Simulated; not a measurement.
# Ni4Si2O8, a composed functional: a self-consistent calculation at fixed positions

Program: an electronic-structure code (development build), plane waves with its own PAW datasets. The cell is disordered. It was generated, and needn't be a real material.

## Input

Lengths are in Å, energies in eV and positions fractional. Keys for the starting density, mixing and convergence are left out.

```yaml
crystal:
  lattice:
    - [5.394932, -0.008751, -0.701978]
    - [-0.035836, 4.525745, -0.202016]
    - [0.862478, -0.938701, 5.639544]
  atoms:
    - { symbol: Ni, position: [0.162196, 0.70046, 0.425899] }
    - { symbol: Ni, position: [0.251406, 0.97658, 0.086132] }
    - { symbol: Ni, position: [0.630109, 0.330841, 0.82682] }
    - { symbol: Ni, position: [0.516204, 0.309294, 0.397752] }
    - { symbol: Si, position: [0.10718, 0.247071, 0.593525] }
    - { symbol: Si, position: [0.784839, 0.912128, 0.148094] }
    - { symbol: O, position: [0.078886, 0.527211, 0.038652] }
    - { symbol: O, position: [0.044292, 0.705794, 0.792257] }
    - { symbol: O, position: [0.823461, 0.924864, 0.583123] }
    - { symbol: O, position: [0.40461, 0.545583, 0.123317] }
    - { symbol: O, position: [0.635198, 0.809029, 0.807006] }
    - { symbol: O, position: [0.360693, 0.97019, 0.719693] }
    - { symbol: O, position: [0.835922, 0.494968, 0.245813] }
    - { symbol: O, position: [0.957215, 0.093746, 0.880522] }
kpoints:
  mp_grid: { grid: [4, 4, 3], shift: [0.0, 0.5, 0.5] }
magnetization:
  spin_polarized: false
scf:
  occupations: { method: fermi_dirac }
  lower_state_search: "off"
hamiltonian:
  pseudopotentials: { kind: paw }
  xc: { exchange: r2scan, correlation: pbesol }
total_charge: 1
basis:
  ecutwfc: 500
```

## Result

- Free energy: -29219.9197 eV per cell, -2087.1371 eV per atom (its zero depends on the PAW datasets)
- Energy extrapolated to zero smearing: -29219.7028 eV per cell
- Valence electrons: 127
- k-points at the start of the run: 24
- Spin: not polarised

Electrons near each atom are the smooth valence density's integral over a sphere (radii in Å: Ni 1.38, Si 1.40, O 0.95). The spheres may overlap, only waves up to 11 Å⁻¹ are summed, and the values aren't ionic charges.

| Atom | Electrons |
|---|---|
| Ni 1 | 17.56 |
| Ni 2 | 17.42 |
| Ni 3 | 17.28 |
| Ni 4 | 17.34 |
| Si 5 | 3.24 |
| Si 6 | 3.07 |
| O 7 | 5.42 |
| O 8 | 5.49 |
| O 9 | 5.47 |
| O 10 | 5.49 |
| O 11 | 5.46 |
| O 12 | 5.52 |
| O 13 | 5.51 |
| O 14 | 5.60 |

Long-wave Fourier components of the smooth valence density, as its integral over the cell times exp(-iG·r), in electrons:

| h k l | d, Å | Re | Im |
|---|---|---|---|
| 0 0 1 | 5.655 | 4.05 | -0.24 |
| 1 0 0 | 5.439 | -7.64 | -12.0 |
| 0 1 0 | 4.432 | -1.56 | 0.37 |
| 1 0 1 | 3.964 | -17.3 | -2.20 |
| 0 1 -1 | 3.902 | 4.63 | -13.0 |
| 1 0 -1 | 3.878 | 22.8 | 0.04 |
| 1 1 0 | 3.438 | 26.8 | 15.4 |
| 1 -1 0 | 3.434 | -16.0 | -38.5 |
| 1 -1 1 | 3.193 | -3.82 | 2.92 |
| 0 1 1 | 3.183 | 11.9 | 5.11 |
| 1 1 -1 | 3.149 | -3.77 | -28.1 |
| 0 0 2 | 2.828 | 1.64 | 18.6 |
| 1 1 1 | 2.763 | -2.49 | -27.0 |
| 1 -1 -1 | 2.732 | 8.83 | -1.94 |

This state isn't known to be the ground state.
